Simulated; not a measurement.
# K3, B3LYP5: a self-consistent calculation at fixed positions

Program: an electronic-structure code (development build), plane waves with its own PAW datasets. The system is an isolated atom, molecule or cluster in a periodic box.

## Input

Lengths are in Å, energies in eV and positions fractional. Keys for the starting density, mixing and convergence are left out.

```yaml
crystal:
  lattice:
    - [11.211367, 0.0, 0.0]
    - [0.0, 13.358768, 0.0]
    - [0.0, 0.0, 9.119584]
  atoms:
    - { symbol: K, position: [0.646525036, 0.417463613, 0.42838428] }
    - { symbol: K, position: [0.651542365, 0.707556393, 0.521578361] }
    - { symbol: K, position: [0.348457635, 0.292443607, 0.57161572] }
kpoints:
  mp_grid: { grid: [1, 1, 1], shift: [0, 0, 0] }
magnetization:
  spin_polarized: true
scf:
  occupations: { method: fermi_dirac }
hamiltonian:
  pseudopotentials: { kind: paw }
  xc: b3lyp5
basis:
  ecutwfc: 420
```

## Result

- Free energy: -4624.5425 eV per cell, -1541.5142 eV per atom (its zero depends on the PAW datasets)
- Valence electrons: 27
- k-points at the start of the run: 1
- Spin: collinear
- Total spin moment of the cell: about -1.0 μB

Electrons near each atom are the smooth valence density's integral over a sphere (radii in Å: K 1.40). The spheres may overlap, only waves up to 11 Å⁻¹ are summed, and the values aren't ionic charges. The spin moments are the program's own, from other spheres that don't overlap.

| Atom | Electrons | Spin moment, μB |
|---|---|---|
| K 1 | 7.80 | 0.00 |
| K 2 | 7.79 | -0.13 |
| K 3 | 7.79 | -0.11 |

Long-wave Fourier components of the smooth valence density, as its integral over the cell times exp(-iG·r), in electrons:

| h k l | d, Å | Re | Im |
|---|---|---|---|
| 0 1 0 | 13.359 | -12.1 | -4.24 |
| 1 0 0 | 11.211 | -15.0 | 6.72 |
| 0 0 1 | 9.120 | -22.7 | 1.07 |
| 1 1 0 | 8.588 | -2.71 | -3.07 |
| 1 -1 0 | 8.588 | 16.3 | -8.14 |
| 0 1 1 | 7.532 | 10.7 | 4.59 |
| 0 1 -1 | 7.532 | 9.52 | 1.08 |
| 1 0 1 | 7.075 | 17.2 | -6.63 |
| 1 0 -1 | 7.075 | 8.27 | -5.62 |
| 0 2 0 | 6.679 | -9.17 | 6.39 |
| 1 1 1 | 6.252 | -0.31 | -2.47 |
| 1 1 -1 | 6.252 | 5.63 | 8.67 |
| 1 -1 1 | 6.252 | -16.6 | 10.0 |
| 1 -1 -1 | 6.252 | -11.8 | 3.04 |

This state isn't known to be the ground state.
